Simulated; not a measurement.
# RbNdS2, r2SCANh: a self-consistent calculation at fixed positions

Program: an electronic-structure code (development build), plane waves with its own PAW datasets. The cell is a known structure type with other elements put in, at an estimated volume. It was generated, and needn't be a real material.

## Input

Lengths are in Å, energies in eV and positions fractional. Keys for the starting density, mixing and convergence are left out.

```yaml
crystal:
  lattice:
    - [1.96908, 3.410546, 0.0]
    - [-1.96908, 3.410546, 0.0]
    - [0.0, -2.273694, 7.765473]
  atoms:
    - { symbol: Rb, position: [0.0, 0.0, 0.0] }
    - { symbol: Nd, position: [0.5, 0.5, 0.5], spin: 3.0 }
    - { symbol: S, position: [0.22811, 0.22811, 0.68433] }
    - { symbol: S, position: [0.77189, 0.77189, 0.31567] }
kpoints:
  mp_grid: { grid: [3, 3, 1], shift: [0, 0, 0] }
magnetization:
  spin_polarized: true
scf:
  occupations: { method: fermi_dirac }
hamiltonian:
  pseudopotentials: { kind: paw }
  xc: r2scanh
basis:
  ecutwfc: 500
```

## Result

The hybrid ran on the mesh above. Its free energy and density were then corrected to a 5×5×3 mesh, by adding the change that an r2SCAN run showed between the two meshes.

- Free energy: -12442.0647 eV per cell, -3110.5162 eV per atom (its zero depends on the PAW datasets)
- Valence electrons: 35
- k-points at the start of the run: 4
- Spin: collinear
- Total spin moment of the cell: about 3.0 μB

Electrons near each atom are the smooth valence density's integral over a sphere (radii in Å: Rb 1.40, Nd 1.40, S 1.32). The spheres may overlap, only waves up to 11 Å⁻¹ are summed, and the values aren't ionic charges. The spin moments are the program's own, from other spheres that don't overlap.

| Atom | Electrons | Spin moment, μB |
|---|---|---|
| Rb 1 | 7.49 | 0.00 |
| Nd 2 | 11.62 | 2.98 |
| S 3 | 5.52 | -0.03 |
| S 4 | 5.52 | -0.03 |

Long-wave Fourier components of the smooth valence density, as its integral over the cell times exp(-iG·r), in electrons:

| h k l | d, Å | Re | Im |
|---|---|---|---|
| 0 0 1 | 7.766 | -8.81 | 0.00 |
| 0 0 2 | 3.883 | 8.65 | 0.00 |
| 1 0 0 | 3.375 | -1.73 | 0.00 |
| 0 1 0 | 3.375 | -1.73 | 0.00 |
| 1 1 -1 | 3.375 | -1.73 | 0.00 |
| 1 0 -1 | 3.273 | 5.86 | 0.00 |
| 0 1 -1 | 3.273 | 5.86 | 0.00 |
| 1 1 0 | 3.273 | 5.86 | 0.00 |
| 1 0 1 | 2.943 | 15.0 | 0.00 |
| 0 1 1 | 2.943 | 15.0 | 0.00 |
| 1 1 -2 | 2.943 | 15.0 | 0.00 |
| 0 1 -2 | 2.752 | 0.77 | 0.00 |
| 1 0 -2 | 2.752 | 0.77 | 0.00 |
| 1 1 1 | 2.752 | 0.77 | 0.00 |

This state isn't known to be the ground state. A hybrid can settle in a wrong state on a partly filled d or f shell, so these values are doubtful.
